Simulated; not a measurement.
# RhLaAl3, r2SCAN: a self-consistent calculation at fixed positions

Program: an electronic-structure code (development build), plane waves with its own PAW datasets. The cell is a crystal's, with a point defect. It was generated, and needn't be a real material.

## Input

Lengths are in Å, energies in eV and positions fractional. Keys for the starting density, mixing and convergence are left out.

```yaml
crystal:
  lattice:
    - [5.516359, -0.00245, 0.0289]
    - [-2.760302, 4.717894, 0.038728]
    - [0.022177, 0.047119, 4.149249]
  atoms:
    - { symbol: Rh, position: [0.664427, 0.344197, 0.981435] }
    - { symbol: La, position: [0.980858, 0.984874, 0.969659] }
    - { symbol: Al, position: [0.48378, 0.001947, 0.523326] }
    - { symbol: Al, position: [0.524172, 0.519789, 0.538119] }
    - { symbol: Al, position: [0.015809, 0.527604, 0.492743] }
kpoints:
  mp_grid: { grid: [4, 4, 4], shift: [0.5, 0.5, 0.5] }
magnetization:
  spin_polarized: false
scf:
  occupations: { method: fermi_dirac }
  lower_state_search: "off"
hamiltonian:
  pseudopotentials: { kind: paw }
  xc: r2scan
basis:
  ecutwfc: 500
```

## Result

- Free energy: -14303.9298 eV per cell, -2860.7860 eV per atom (its zero depends on the PAW datasets)
- Energy extrapolated to zero smearing: -14303.8716 eV per cell
- Valence electrons: 37
- k-points at the start of the run: 32
- Spin: not polarised

Electrons near each atom are the smooth valence density's integral over a sphere (radii in Å: Rh 1.40, La 1.40, Al 1.40). The spheres may overlap, only waves up to 11 Å⁻¹ are summed, and the values aren't ionic charges.

| Atom | Electrons |
|---|---|
| Rh 1 | 16.47 |
| La 2 | 8.19 |
| Al 3 | 2.17 |
| Al 4 | 2.25 |
| Al 5 | 2.13 |

Long-wave Fourier components of the smooth valence density, as its integral over the cell times exp(-iG·r), in electrons:

| h k l | d, Å | Re | Im |
|---|---|---|---|
| 1 -1 0 | 4.764 | -0.60 | -12.9 |
| 1 0 0 | 4.759 | -1.85 | 12.9 |
| 0 1 0 | 4.716 | -2.47 | -10.5 |
| 0 0 1 | 4.148 | 15.5 | 3.21 |
| 1 0 1 | 3.159 | -2.22 | 9.93 |
| 0 1 1 | 3.150 | -0.45 | -8.98 |
| 1 -1 -1 | 3.132 | -1.18 | -10.1 |
| 1 -1 1 | 3.125 | 1.24 | -9.40 |
| 1 0 -1 | 3.096 | 0.24 | 10.1 |
| 0 1 -1 | 3.080 | -2.59 | -8.85 |
| 2 -1 0 | 2.758 | 12.9 | 1.61 |
| 1 -2 0 | 2.733 | 12.7 | 1.28 |
| 1 1 0 | 2.730 | 12.8 | 0.14 |
| 2 -2 0 | 2.382 | -2.92 | 6.59 |

This state isn't known to be the ground state.
